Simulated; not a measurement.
# GdH2, PBE: a self-consistent calculation at fixed positions

Program: an electronic-structure code (development build), plane waves with its own PAW datasets. The cell is strained, with displaced atoms. It was generated, and needn't be a real material.

## Input

Lengths are in Å, energies in eV and positions fractional. Keys for the starting density, mixing and convergence are left out.

```yaml
crystal:
  lattice:
    - [-0.075593, 2.612973, 2.668532]
    - [2.52576, 0.025324, 2.567615]
    - [2.560808, 2.547103, -0.009723]
  atoms:
    - { symbol: Gd, position: [0.01516, 0.050278, 0.009335] }
    - { symbol: H, position: [0.165465, 0.319944, 0.239366] }
    - { symbol: H, position: [0.719257, 0.737641, 0.78031] }
kpoints:
  mp_grid: { grid: [6, 6, 6], shift: [0.0, 0.5, 0.5] }
magnetization:
  spin_polarized: true
scf:
  occupations: { method: fermi_dirac }
hamiltonian:
  pseudopotentials: { kind: paw }
  xc: pbe
basis:
  ecutwfc: 420
```

## Result

- Free energy: -9365.4478 eV per cell, -3121.8159 eV per atom (its zero depends on the PAW datasets)
- Energy extrapolated to zero smearing: -9365.4326 eV per cell
- Valence electrons: 20
- k-points at the start of the run: 108
- Spin: collinear
- Total spin moment of the cell: about 7.2 μB

Electrons near each atom are the smooth valence density's integral over a sphere (radii in Å: Gd 1.40, H 0.66). The spheres may overlap, only waves up to 11 Å⁻¹ are summed, and the values aren't ionic charges. The spin moments are the program's own, from other spheres that don't overlap.

| Atom | Electrons | Spin moment, μB |
|---|---|---|
| Gd 1 | 15.85 | 6.58 |
| H 2 | 0.73 | -0.01 |
| H 3 | 0.71 | -0.01 |

Long-wave Fourier components of the smooth valence density, as the integral over the cell of the density times exp(-iG·r), in electrons:

| h k l | d, Å | Re | Im |
|---|---|---|---|
| 1 0 0 | 3.083 | 10.8 | -0.91 |
| 0 0 1 | 2.981 | 10.5 | -0.62 |
| 1 1 1 | 2.967 | 9.11 | -4.64 |
| 0 1 0 | 2.929 | 9.27 | -3.08 |
| 1 1 0 | 2.620 | 7.09 | -3.94 |
| 0 1 1 | 2.579 | 7.11 | -2.98 |
| 1 0 1 | 2.566 | 7.67 | -1.78 |
| 1 0 -1 | 1.878 | 6.73 | 0.16 |
| 2 1 1 | 1.866 | 5.71 | -2.71 |
| 1 -1 0 | 1.833 | 6.18 | 1.64 |
| 1 1 2 | 1.806 | 5.57 | -2.71 |
| 0 1 -1 | 1.802 | 6.06 | -1.48 |
| 1 2 1 | 1.800 | 4.67 | -3.90 |
| 2 1 0 | 1.611 | 3.72 | -2.10 |

This state isn't known to be the ground state.
